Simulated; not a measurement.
# CoNaH3SnBaO3, PBE: a self-consistent calculation at fixed positions

Program: an electronic-structure code (development build), plane waves with its own PAW datasets. The cell is a stack of two films. It was generated, and needn't be a real material.

## Input

Lengths are in Å, energies in eV and positions fractional. Keys for the starting density, mixing and convergence are left out.

```yaml
crystal:
  lattice:
    - [3.85816, -0.003008, 0.009892]
    - [-0.003008, 3.865476, -0.021707]
    - [0.021386, -0.046931, 8.396802]
  atoms:
    - { symbol: Co, position: [0.750206, 0.615912, 0.090608] }
    - { symbol: Na, position: [0.215331, 0.117238, 0.271194] }
    - { symbol: H, position: [0.234257, 0.633176, 0.08006] }
    - { symbol: H, position: [0.780036, 0.124346, 0.081892] }
    - { symbol: H, position: [0.735679, 0.583124, 0.26192] }
    - { symbol: Sn, position: [0.306535, 0.286089, 0.853202] }
    - { symbol: Ba, position: [0.762235, 0.77486, 0.541515] }
    - { symbol: O, position: [0.738798, 0.265636, 0.840211] }
    - { symbol: O, position: [0.272685, 0.778656, 0.823786] }
    - { symbol: O, position: [0.2803, 0.252671, 0.540595] }
kpoints:
  mp_grid: { grid: [5, 5, 2], shift: [0.5, 0.0, 0.0] }
magnetization:
  spin_polarized: false
scf:
  occupations: { method: fermi_dirac }
  lower_state_search: "off"
hamiltonian:
  pseudopotentials: { kind: paw }
  xc: pbe
basis:
  ecutwfc: 420
```

## Result

- Free energy: -20333.7299 eV per cell, -2033.3730 eV per atom (its zero depends on the PAW datasets)
- Energy extrapolated to zero smearing: -20333.6939 eV per cell
- Valence electrons: 71
- k-points at the start of the run: 26
- Spin: not polarised

Electrons near each atom are the smooth valence density's integral over a sphere (radii in Å: Co 1.39, Na 1.40, H 0.66, Sn 1.40, Ba 1.40, O 0.95). The spheres may overlap, only waves up to 11 Å⁻¹ are summed, and the values aren't ionic charges.

| Atom | Electrons |
|---|---|
| Co 1 | 16.61 |
| Na 2 | 8.36 |
| H 3 | 0.60 |
| H 4 | 0.60 |
| H 5 | 0.74 |
| Sn 6 | 13.37 |
| Ba 7 | 7.41 |
| O 8 | 5.91 |
| O 9 | 5.77 |
| O 10 | 5.58 |

Long-wave Fourier components of the smooth valence density, as its integral over the cell times exp(-iG·r), in electrons:

| h k l | d, Å | Re | Im |
|---|---|---|---|
| 0 0 1 | 8.396 | 13.7 | 4.92 |
| 0 0 2 | 4.198 | 0.09 | 0.77 |
| 0 1 0 | 3.865 | -6.78 | -4.78 |
| 1 0 0 | 3.858 | -3.27 | -1.35 |
| 0 1 -1 | 3.526 | -18.2 | 3.12 |
| 1 0 1 | 3.513 | 6.54 | 2.92 |
| 1 0 -1 | 3.499 | -10.1 | 13.2 |
| 0 1 1 | 3.496 | -3.30 | 2.94 |
| 0 1 -2 | 2.860 | -23.0 | -0.50 |
| 1 0 2 | 2.848 | 18.1 | 9.10 |
| 1 0 -2 | 2.833 | -19.0 | 14.9 |
| 0 1 2 | 2.828 | 8.26 | 15.0 |
| 0 0 3 | 2.799 | -20.3 | 1.09 |
| 1 -1 0 | 2.733 | 18.7 | -14.6 |

This state isn't known to be the ground state.
